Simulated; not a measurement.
# Ag4Se4Li2AuTl, r2SCAN: a self-consistent calculation at fixed positions

Program: an electronic-structure code (development build), plane waves with its own PAW datasets. The cell is a stack of two films. It was generated, and needn't be a real material.

## Input

Lengths are in Å, energies in eV and positions fractional. Keys for the starting density, mixing and convergence are left out.

```yaml
crystal:
  lattice:
    - [4.330784, 0.074818, 0.006942]
    - [2.230186, 3.871202, 0.018293]
    - [0.025753, 0.0635, 16.217888]
  atoms:
    - { symbol: Ag, position: [0.173467, 0.389572, 0.068243] }
    - { symbol: Ag, position: [0.490019, 0.746688, 0.238682] }
    - { symbol: Ag, position: [0.818903, 0.071066, 0.415891] }
    - { symbol: Ag, position: [0.165338, 0.393159, 0.582938] }
    - { symbol: Se, position: [0.491452, 0.727937, 0.110234] }
    - { symbol: Se, position: [0.818762, 0.076793, 0.284904] }
    - { symbol: Se, position: [0.168407, 0.409073, 0.457759] }
    - { symbol: Se, position: [0.477611, 0.724842, 0.635519] }
    - { symbol: Li, position: [0.659101, 0.543396, 0.869959] }
    - { symbol: Au, position: [0.981337, 0.900319, 0.737329] }
    - { symbol: Li, position: [0.979023, 0.876183, 0.934922] }
    - { symbol: Tl, position: [0.292536, 0.248414, 0.808579] }
kpoints:
  mp_grid: { grid: [5, 5, 2], shift: [0.0, 0.5, 0.5] }
magnetization:
  spin_polarized: false
scf:
  occupations: { method: fermi_dirac }
  lower_state_search: "off"
hamiltonian:
  pseudopotentials: { kind: paw }
  xc: r2scan
basis:
  ecutwfc: 500
```

## Result

- Free energy: -77356.8866 eV per cell, -6446.4072 eV per atom (its zero depends on the PAW datasets)
- Energy extrapolated to zero smearing: -77356.7896 eV per cell
- Valence electrons: 178
- k-points at the start of the run: 25
- Spin: not polarised

Electrons near each atom are the smooth valence density's integral over a sphere (radii in Å: Ag 1.40, Se 1.40, Li 1.40, Au 1.40, Tl 1.40). The spheres may overlap, only waves up to 11 Å⁻¹ are summed, and the values aren't ionic charges.

| Atom | Electrons |
|---|---|
| Ag 1 | 18.04 |
| Ag 2 | 18.44 |
| Ag 3 | 18.41 |
| Ag 4 | 18.53 |
| Se 5 | 15.48 |
| Se 6 | 15.39 |
| Se 7 | 15.64 |
| Se 8 | 15.06 |
| Li 9 | 2.65 |
| Au 10 | 17.90 |
| Li 11 | 2.41 |
| Tl 12 | 11.42 |

Long-wave Fourier components of the smooth valence density, as its integral over the cell times exp(-iG·r), in electrons:

| h k l | d, Å | Re | Im |
|---|---|---|---|
| 0 0 1 | 16.218 | -23.2 | -10.6 |
| 0 0 2 | 8.109 | -12.6 | -21.9 |
| 0 0 3 | 5.406 | -1.72 | -20.0 |
| 0 0 4 | 4.054 | -0.31 | -13.7 |
| 0 1 0 | 3.832 | -2.08 | 3.51 |
| 1 1 0 | 3.825 | -5.96 | 6.25 |
| 0 1 1 | 3.736 | -2.83 | 7.56 |
| 1 1 1 | 3.729 | -14.9 | -26.8 |
| 0 1 -1 | 3.723 | -6.86 | 17.9 |
| 1 1 -1 | 3.718 | 6.04 | -6.91 |
| 1 0 0 | 3.715 | 4.76 | -19.5 |
| 1 0 -1 | 3.622 | -35.1 | -20.7 |
| 1 0 1 | 3.620 | 4.38 | 10.2 |
| 0 1 2 | 3.475 | -6.90 | 1.17 |

This state isn't known to be the ground state.
